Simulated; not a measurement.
# Sc2S2, a composed functional: a self-consistent calculation at fixed positions

Program: an electronic-structure code (development build), plane waves with its own PAW datasets. The cell is strained, with displaced atoms. It was generated, and needn't be a real material.

## Input

Lengths are in Å, energies in eV and positions fractional. Keys for the starting density, mixing and convergence are left out.

```yaml
crystal:
  lattice:
    - [-2.563939, 0.020806, 2.633479]
    - [2.534258, 0.004828, 2.603798]
    - [-0.015978, 5.185033, 0.025634]
  atoms:
    - { symbol: Sc, position: [0.008941, 0.992578, 0.490808] }
    - { symbol: Sc, position: [0.533268, 0.512744, 0.01146] }
    - { symbol: S, position: [0.989664, 0.990969, 0.000533] }
    - { symbol: S, position: [0.529927, 0.521983, 0.502303] }
kpoints:
  mp_grid: { grid: [5, 5, 4], shift: [0.0, 0.0, 0.5] }
magnetization:
  spin_polarized: false
scf:
  occupations: { method: gaussian, width: 0.1039 }
  lower_state_search: "off"
hamiltonian:
  pseudopotentials: { kind: paw }
  xc: { exchange: r2scan, correlation: pbe }
basis:
  ecutwfc: 500
```

## Result

- Free energy: -6101.3647 eV per cell, -1525.3412 eV per atom (its zero depends on the PAW datasets)
- Energy extrapolated to zero smearing: -6101.3559 eV per cell
- Valence electrons: 34
- k-points at the start of the run: 50
- Spin: not polarised

Electrons near each atom are the smooth valence density's integral over a sphere (radii in Å: Sc 1.40, S 1.32). The spheres may overlap, only waves up to 11 Å⁻¹ are summed, and the values aren't ionic charges.

| Atom | Electrons |
|---|---|
| Sc 1 | 9.70 |
| Sc 2 | 9.71 |
| S 3 | 5.65 |
| S 4 | 5.65 |

Long-wave Fourier components of the smooth valence density, as its integral over the cell times exp(-iG·r), in electrons:

| h k l | d, Å | Re | Im |
|---|---|---|---|
| 0 0 1 | 5.185 | -0.01 | -1.11 |
| 1 0 0 | 3.674 | 0.21 | 2.06 |
| 0 1 0 | 3.632 | 0.04 | 1.65 |
| 1 0 1 | 3.014 | -7.09 | 1.39 |
| 1 0 -1 | 2.982 | -7.22 | 1.32 |
| 0 1 1 | 2.978 | -7.20 | 0.03 |
| 0 1 -1 | 2.971 | -7.29 | -0.05 |
| 1 1 0 | 2.618 | 14.9 | -2.05 |
| 0 0 2 | 2.592 | 15.0 | -0.23 |
| 1 -1 0 | 2.549 | 14.5 | -1.33 |
| 1 1 1 | 2.346 | -0.24 | -1.34 |
| 1 1 -1 | 2.328 | -0.04 | -0.08 |
| 1 -1 1 | 2.293 | -0.09 | -0.67 |
| 1 -1 -1 | 2.282 | 0.06 | 0.58 |

This state isn't known to be the ground state.
